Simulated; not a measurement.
# GeBaP2Au8, PBE: a self-consistent calculation at fixed positions

Program: an electronic-structure code (development build), plane waves with its own PAW datasets. The cell is disordered. It was generated, and needn't be a real material.

## Input

Lengths are in Å, energies in eV and positions fractional. Keys for the starting density, mixing and convergence are left out.

```yaml
crystal:
  lattice:
    - [8.204138, -0.259999, 0.174895]
    - [-0.342981, 5.167167, -0.408004]
    - [-0.623295, -0.529212, 6.188819]
  atoms:
    - { symbol: Ge, position: [0.128213, 0.005323, 0.871383] }
    - { symbol: Ba, position: [0.820973, 0.127444, 0.143433] }
    - { symbol: P, position: [0.474953, 0.954745, 0.273594] }
    - { symbol: P, position: [0.574285, 0.308395, 0.558156] }
    - { symbol: Au, position: [0.85034, 0.053419, 0.641656] }
    - { symbol: Au, position: [0.983997, 0.544099, 0.728295] }
    - { symbol: Au, position: [0.706308, 0.648659, 0.380328] }
    - { symbol: Au, position: [0.289695, 0.457902, 0.021775] }
    - { symbol: Au, position: [0.254235, 0.778877, 0.515427] }
    - { symbol: Au, position: [0.609109, 0.5409, 0.950593] }
    - { symbol: Au, position: [0.522717, 0.95514, 0.778198] }
    - { symbol: Au, position: [0.031437, 0.675063, 0.176681] }
kpoints:
  mp_grid: { grid: [3, 4, 3], shift: [0.5, 0.5, 0.0] }
magnetization:
  spin_polarized: false
scf:
  occupations: { method: fermi_dirac }
  lower_state_search: "off"
hamiltonian:
  pseudopotentials: { kind: paw }
  xc: pbe
basis:
  ecutwfc: 420
```

## Result

- Free energy: -116949.0661 eV per cell, -9745.7555 eV per atom (its zero depends on the PAW datasets)
- Energy extrapolated to zero smearing: -116948.9847 eV per cell
- Valence electrons: 186
- k-points at the start of the run: 18
- Spin: not polarised

Electrons near each atom are the smooth valence density's integral over a sphere (radii in Å: Ge 1.40, Ba 1.40, P 1.39, Au 1.40). The spheres may overlap, only waves up to 11 Å⁻¹ are summed, and the values aren't ionic charges.

| Atom | Electrons |
|---|---|
| Ge 1 | 12.84 |
| Ba 2 | 7.50 |
| P 3 | 4.27 |
| P 4 | 4.55 |
| Au 5 | 17.97 |
| Au 6 | 17.82 |
| Au 7 | 17.97 |
| Au 8 | 17.77 |
| Au 9 | 17.84 |
| Au 10 | 17.90 |
| Au 11 | 17.88 |
| Au 12 | 17.88 |

Long-wave Fourier components of the smooth valence density, as its integral over the cell times exp(-iG·r), in electrons:

| h k l | d, Å | Re | Im |
|---|---|---|---|
| 1 0 0 | 8.134 | 9.10 | 7.86 |
| 0 0 1 | 6.140 | 10.3 | 24.9 |
| 1 0 -1 | 5.136 | -5.12 | -13.2 |
| 0 1 0 | 5.099 | -10.9 | 38.5 |
| 1 0 1 | 4.695 | -5.07 | -14.3 |
| 1 -1 0 | 4.557 | -9.73 | -2.79 |
| 0 1 -1 | 4.284 | -32.0 | -37.1 |
| 1 1 0 | 4.117 | 4.97 | 5.28 |
| 2 0 0 | 4.067 | 0.89 | -15.3 |
| 1 -1 1 | 3.838 | 10.9 | -11.6 |
| 1 1 -1 | 3.745 | -11.5 | 8.76 |
| 0 1 1 | 3.639 | -8.25 | 7.94 |
| 2 0 -1 | 3.546 | 19.0 | -36.8 |
| 1 -1 -1 | 3.504 | 30.0 | 12.2 |

This state isn't known to be the ground state.
